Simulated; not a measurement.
# Cu2Ga2S4, r2SCAN: a self-consistent calculation at fixed positions

Program: an electronic-structure code (development build), plane waves with its own PAW datasets. The cell is a known structure type with other elements put in, then strained and with its atoms displaced. It was generated, and needn't be a real material.

## Input

Lengths are in Å, energies in eV and positions fractional. Keys for the starting density, mixing and convergence are left out.

```yaml
crystal:
  lattice:
    - [0.057334, 5.160975, -0.015989]
    - [5.337485, 0.057334, -0.07206]
    - [2.768109, 2.624842, -5.242481]
  atoms:
    - { symbol: Cu, position: [0.004652, 0.990787, 0.984408] }
    - { symbol: Cu, position: [0.767333, 0.268143, 0.489634] }
    - { symbol: Ga, position: [0.501056, 0.504701, 0.999499] }
    - { symbol: Ga, position: [0.257753, 0.748803, 0.500029] }
    - { symbol: S, position: [0.367114, 0.384773, 0.751178] }
    - { symbol: S, position: [0.615097, 0.09926, 0.253324] }
    - { symbol: S, position: [0.860613, 0.898639, 0.757865] }
    - { symbol: S, position: [0.104701, 0.639857, 0.247591] }
kpoints:
  mp_grid: { grid: [4, 4, 4], shift: [0.5, 0.0, 0.5] }
magnetization:
  spin_polarized: false
scf:
  occupations: { method: gaussian, width: 0.0149 }
  lower_state_search: "off"
hamiltonian:
  pseudopotentials: { kind: paw }
  xc: r2scan
basis:
  ecutwfc: 500
```

## Result

- Free energy: -24471.2903 eV per cell, -3058.9113 eV per atom (its zero depends on the PAW datasets)
- Energy extrapolated to zero smearing: -24471.2903 eV per cell
- Valence electrons: 88
- k-points at the start of the run: 32
- Spin: not polarised

Electrons near each atom are the smooth valence density's integral over a sphere (radii in Å: Cu 1.40, Ga 1.40, S 1.32). The spheres may overlap, only waves up to 11 Å⁻¹ are summed, and the values aren't ionic charges.

| Atom | Electrons |
|---|---|
| Cu 1 | 19.12 |
| Cu 2 | 18.92 |
| Ga 3 | 12.24 |
| Ga 4 | 12.47 |
| S 5 | 5.59 |
| S 6 | 5.58 |
| S 7 | 5.64 |
| S 8 | 5.66 |

Long-wave Fourier components of the smooth valence density, as the integral over the cell of the density times exp(-iG·r), in electrons:

| h k l | d, Å | Re | Im |
|---|---|---|---|
| 0 0 1 | 5.197 | 0.17 | 0.59 |
| 0 1 1 | 4.799 | 7.87 | 8.64 |
| 0 1 0 | 4.695 | 5.00 | -4.09 |
| 1 0 1 | 4.632 | 6.09 | -5.10 |
| 1 0 0 | 4.611 | 7.37 | 5.82 |
| 1 1 1 | 3.750 | -0.01 | 5.96 |
| 1 -1 0 | 3.669 | -0.09 | 0.14 |
| 1 1 2 | 3.075 | 47.5 | -9.69 |
| 1 -1 -1 | 3.018 | 48.5 | -14.4 |
| 1 1 0 | 3.008 | 46.4 | 7.02 |
| 1 -1 1 | 2.977 | 45.9 | 11.2 |
| 0 1 2 | 2.942 | 4.72 | -1.70 |
| 1 0 2 | 2.884 | 4.33 | 7.78 |
| 0 1 -1 | 2.870 | 7.58 | 5.49 |

This state isn't known to be the ground state.
